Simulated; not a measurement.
# BTmRh3, r2SCAN: a self-consistent calculation at fixed positions

Program: an electronic-structure code (development build), plane waves with its own PAW datasets. The cell is disordered. It was generated, and needn't be a real material.

## Input

Lengths are in Å, energies in eV and positions fractional. Keys for the starting density, mixing and convergence are left out.

```yaml
crystal:
  lattice:
    - [4.6106, -0.164514, 0.604454]
    - [-0.131053, 4.309764, -0.346184]
    - [0.047256, -0.103443, 3.896575]
  atoms:
    - { symbol: B, position: [0.425099, 0.102793, 0.086621] }
    - { symbol: Tm, position: [0.576453, 0.632722, 0.214276] }
    - { symbol: Rh, position: [0.126531, 0.627135, 0.749439] }
    - { symbol: Rh, position: [0.028466, 0.285051, 0.220911] }
    - { symbol: Rh, position: [0.794007, 0.035394, 0.722533] }
kpoints:
  mp_grid: { grid: [4, 4, 5], shift: [0.0, 0.5, 0.0] }
magnetization:
  spin_polarized: false
scf:
  occupations: { method: gaussian, width: 0.0218 }
  lower_state_search: standard
hamiltonian:
  pseudopotentials: { kind: paw }
  xc: r2scan
basis:
  ecutwfc: 500
```

## Result

- Free energy: -32322.4643 eV per cell, -6464.4929 eV per atom (its zero depends on the PAW datasets)
- Energy extrapolated to zero smearing: -32322.4624 eV per cell
- Valence electrons: 77
- k-points at the start of the run: 40
- Spin: not polarised

Electrons near each atom are the smooth valence density's integral over a sphere (radii in Å: B 1.15, Tm 1.40, Rh 1.40). The spheres may overlap, only waves up to 11 Å⁻¹ are summed, and the values aren't ionic charges.

| Atom | Electrons |
|---|---|
| B 1 | 2.87 |
| Tm 2 | 21.26 |
| Rh 3 | 16.42 |
| Rh 4 | 16.75 |
| Rh 5 | 16.65 |

Long-wave Fourier components of the smooth valence density, as its integral over the cell times exp(-iG·r), in electrons:

| h k l | d, Å | Re | Im |
|---|---|---|---|
| 1 0 0 | 4.597 | 8.16 | 8.77 |
| 0 1 0 | 4.293 | -10.1 | 6.17 |
| 0 0 1 | 3.840 | 5.68 | -5.61 |
| 1 -1 0 | 3.238 | 3.54 | 27.0 |
| 1 0 1 | 3.166 | -0.56 | 13.7 |
| 1 1 0 | 3.046 | 3.76 | -4.69 |
| 0 1 -1 | 3.011 | 1.06 | -14.6 |
| 1 0 -1 | 2.768 | -4.90 | -14.3 |
| 0 1 1 | 2.733 | -7.44 | 14.5 |
| 1 -1 1 | 2.712 | 7.06 | -21.8 |
| 1 1 1 | 2.411 | -37.8 | -0.98 |
| 1 1 -1 | 2.362 | 34.6 | -9.85 |
| 2 0 0 | 2.298 | 8.47 | -16.8 |
| 1 -1 -1 | 2.292 | -1.78 | 19.8 |

This state isn't known to be the ground state.
